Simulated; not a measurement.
# MnSrO3, a composed functional: a self-consistent calculation at fixed positions

Program: an electronic-structure code (development build), plane waves with its own PAW datasets. The cell is a known structure type with other elements put in, at an estimated volume. It was generated, and needn't be a real material.

## Input

Lengths are in Å, energies in eV and positions fractional. Keys for the starting density, mixing and convergence are left out.

```yaml
crystal:
  lattice:
    - [4.141098, 0.0, 0.0]
    - [0.0, 4.141098, 0.0]
    - [0.0, 0.0, 4.141098]
  atoms:
    - { symbol: Mn, position: [0.0, 0.0, 0.0], spin: 4.5 }
    - { symbol: Sr, position: [0.5, 0.5, 0.5] }
    - { symbol: O, position: [0.5, 0.0, 0.0] }
    - { symbol: O, position: [0.0, 0.5, 0.0] }
    - { symbol: O, position: [0.0, 0.0, 0.5] }
kpoints:
  mp_grid: { grid: [3, 3, 3], shift: [0, 0, 0] }
magnetization:
  spin_polarized: true
scf:
  occupations: { method: cold, width: 0.0104 }
  lower_state_search: full
hamiltonian:
  pseudopotentials: { kind: paw }
  xc:
    exchange: hjs_pbesol
    correlation: pbesol
    exx: { coeff: 0.344, omega: 0.262 }
basis:
  ecutwfc: 420
```

## Result

The hybrid ran on the mesh above. Its free energy and density were then corrected to a 4×4×4 mesh, by adding the change that a PBEsol run showed between the two meshes.

- Free energy: -9087.0092 eV per cell, -1817.4018 eV per atom (its zero depends on the PAW datasets)
- Valence electrons: 43
- Spin: collinear
- Total spin moment of the cell: about 3.0 μB

Electrons near each atom are the smooth valence density's integral over a sphere (radii in Å: Mn 1.40, Sr 1.40, O 0.95). The spheres may overlap, only waves up to 11 Å⁻¹ are summed, and the values aren't ionic charges. The spin moments are the program's own, from other spheres that don't overlap.

| Atom | Electrons | Spin moment, μB |
|---|---|---|
| Mn 1 | 14.43 | 3.66 |
| Sr 2 | 7.90 | 0.01 |
| O 3 | 5.50 | -0.64 |
| O 4 | 5.61 | -0.13 |
| O 5 | 5.58 | -0.32 |

Long-wave Fourier components of the smooth valence density, as its integral over the cell times exp(-iG·r), in electrons:

| h k l | d, Å | Re | Im |
|---|---|---|---|
| 0 0 1 | 4.141 | 10.8 | 0.00 |
| 0 1 0 | 4.141 | 10.6 | 0.00 |
| 1 0 0 | 4.141 | 11.0 | 0.00 |
| 0 1 1 | 2.928 | 9.92 | 0.00 |
| 0 1 -1 | 2.928 | 9.92 | 0.00 |
| 1 0 1 | 2.928 | 10.1 | 0.00 |
| 1 0 -1 | 2.928 | 10.1 | 0.00 |
| 1 1 0 | 2.928 | 10.1 | 0.00 |
| 1 -1 0 | 2.928 | 10.1 | 0.00 |
| 1 1 1 | 2.391 | -5.73 | 0.00 |
| 1 1 -1 | 2.391 | -5.73 | 0.00 |
| 1 -1 1 | 2.391 | -5.73 | 0.00 |
| 1 -1 -1 | 2.391 | -5.73 | 0.00 |
| 0 0 2 | 2.071 | 19.8 | 0.00 |

This state isn't known to be the ground state.
